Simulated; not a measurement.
# LuCrO3, a composed functional: a self-consistent calculation at fixed positions

Program: an electronic-structure code (development build), plane waves with its own PAW datasets. The cell is a known structure type with other elements put in, at an estimated volume. It was generated, and needn't be a real material.

## Input

Lengths are in Å, energies in eV and positions fractional. Keys for the starting density, mixing and convergence are left out.

```yaml
crystal:
  lattice:
    - [3.69260126, 0.0, 0.0]
    - [0.01011755, 3.69258237, 0.0]
    - [0.01011755, 0.01008972, 3.69257343]
  atoms:
    - { symbol: Lu, position: [0.0, 0.0, 0.0] }
    - { symbol: Cr, position: [0.4853, 0.4853, 0.4853], spin: 3.0 }
    - { symbol: O, position: [0.5088, 0.5088, 0.0185] }
    - { symbol: O, position: [0.0185, 0.5088, 0.5088] }
    - { symbol: O, position: [0.5088, 0.0185, 0.5088] }
kpoints:
  mp_grid: { grid: [3, 3, 3], shift: [0, 0, 0] }
magnetization:
  spin_polarized: true
scf:
  occupations: { method: gaussian, width: 0.0486 }
hamiltonian:
  pseudopotentials: { kind: paw }
  xc: { preset: r2scan0, exx: 0.076 }
basis:
  ecutwfc: 500
```

## Result

The hybrid ran on the mesh above. Its free energy and density were then corrected to a 5×5×5 mesh, by adding the change that an r2SCAN run showed between the two meshes.

- Free energy: -19835.2657 eV per cell, -3967.0531 eV per atom (its zero depends on the PAW datasets)
- Valence electrons: 57
- k-points at the start of the run: 6
- Spin: collinear
- Total spin moment of the cell: about 3.0 μB

Electrons near each atom are the smooth valence density's integral over a sphere (radii in Å: Lu 1.40, Cr 1.40, O 0.95). The spheres may overlap, only waves up to 11 Å⁻¹ are summed, and the values aren't ionic charges. The spin moments are the program's own, from other spheres that don't overlap.

| Atom | Electrons | Spin moment, μB |
|---|---|---|
| Lu 1 | 22.63 | 0.03 |
| Cr 2 | 15.98 | 2.09 |
| O 3 | 5.90 | 0.05 |
| O 4 | 5.90 | 0.05 |
| O 5 | 5.90 | 0.05 |

Long-wave Fourier components of the smooth valence density, as the integral over the cell of the density times exp(-iG·r), in electrons:

| h k l | d, Å | Re | Im |
|---|---|---|---|
| 0 1 0 | 3.693 | 3.47 | -0.99 |
| 1 0 0 | 3.693 | 3.47 | -0.99 |
| 0 0 1 | 3.693 | 3.47 | -0.99 |
| 0 1 1 | 2.615 | 20.0 | 2.54 |
| 1 0 1 | 2.615 | 20.0 | 2.54 |
| 1 1 0 | 2.615 | 20.0 | 2.54 |
| 0 1 -1 | 2.607 | 20.1 | 0.00 |
| 1 0 -1 | 2.607 | 20.1 | 0.00 |
| 1 -1 0 | 2.607 | 20.1 | 0.00 |
| 1 1 1 | 2.138 | 16.4 | -4.27 |
| 1 1 -1 | 2.130 | 16.3 | -1.43 |
| 1 -1 1 | 2.130 | 16.3 | -1.43 |
| 1 -1 -1 | 2.130 | 16.3 | 1.43 |
| 0 2 0 | 1.846 | 25.5 | -0.13 |

This state isn't known to be the ground state. The atoms' spin moments are those before the correction to the finer mesh. A hybrid can settle in a wrong state on a partly filled d or f shell, so these values are doubtful.
